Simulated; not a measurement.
# Y2Si2O7, PBE: a self-consistent calculation at fixed positions

Program: an electronic-structure code (development build), plane waves with its own PAW datasets. The cell is a slab in vacuum. It was generated, and needn't be a real material.

## Input

Lengths are in Å, energies in eV and positions fractional. Keys for the starting density, mixing and convergence are left out.

```yaml
crystal:
  lattice:
    - [6.845529, 0.0, 0.0]
    - [1.678429, -5.356147, 0.0]
    - [0.0, 0.0, 18.85140693]
  atoms:
    - { symbol: "Y", position: [0.99645, 0.670894, 0.5539908] }
    - { symbol: "Y", position: [0.349626, 0.321083, 0.4265126] }
    - { symbol: Si, position: [0.887714, 0.186417, 0.44695309] }
    - { symbol: Si, position: [0.45283, 0.75194, 0.53004081] }
    - { symbol: O, position: [0.378799, 0.957435, 0.58773932] }
    - { symbol: O, position: [0.668096, 0.390946, 0.41226068] }
    - { symbol: O, position: [0.680931, 0.581274, 0.55201024] }
    - { symbol: O, position: [0.846204, 0.048055, 0.52023999] }
    - { symbol: O, position: [0.319118, 0.584421, 0.51151187] }
    - { symbol: O, position: [0.490097, 0.922691, 0.45244775] }
    - { symbol: O, position: [0.015112, 0.382842, 0.46245713] }
kpoints:
  mp_grid: { grid: [3, 4, 1], shift: [0.0, 0.5, 0.0] }
magnetization:
  spin_polarized: false
scf:
  occupations: { method: fermi_dirac }
hamiltonian:
  pseudopotentials: { kind: paw }
  xc: pbe
basis:
  ecutwfc: 420
efield:
  axis: 3
  dipole_correction: true
```

## Result

- Free energy: -12948.3000 eV per cell, -1177.1182 eV per atom (its zero depends on the PAW datasets)
- Energy extrapolated to zero smearing: -12948.2197 eV per cell
- Valence electrons: 72
- k-points at the start of the run: 6
- Spin: not polarised

Electrons near each atom are the smooth valence density's integral over a sphere (radii in Å: Y 1.40, Si 1.40, O 0.95). The spheres may overlap, only waves up to 11 Å⁻¹ are summed, and the values aren't ionic charges.

| Atom | Electrons |
|---|---|
| Y 1 | 8.81 |
| Y 2 | 8.91 |
| Si 3 | 5.57 |
| Si 4 | 7.47 |
| O 5 | 5.72 |
| O 6 | 5.64 |
| O 7 | 5.74 |
| O 8 | 5.73 |
| O 9 | 5.95 |
| O 10 | 5.64 |
| O 11 | 5.81 |

Long-wave Fourier components of the smooth valence density, as its integral over the cell times exp(-iG·r), in electrons:

| h k l | d, Å | Re | Im |
|---|---|---|---|
| 0 0 1 | 18.851 | -66.4 | -1.72 |
| 0 0 2 | 9.426 | 51.3 | 2.57 |
| 1 0 0 | 6.532 | -6.05 | -0.74 |
| 0 0 3 | 6.284 | -31.4 | -2.14 |
| 1 0 1 | 6.172 | 5.06 | 3.41 |
| 1 0 -1 | 6.172 | 4.33 | -2.27 |
| 1 0 2 | 5.369 | -1.14 | -5.26 |
| 1 0 -2 | 5.369 | -1.20 | 4.95 |
| 0 1 0 | 5.356 | -8.57 | 0.67 |
| 0 1 1 | 5.152 | -2.00 | 2.20 |
| 0 1 -1 | 5.152 | 18.1 | -4.69 |
| 1 1 0 | 4.927 | -3.33 | -2.04 |
| 1 1 1 | 4.767 | 4.74 | 0.25 |
| 1 1 -1 | 4.767 | 1.07 | 2.58 |

This state isn't known to be the ground state.
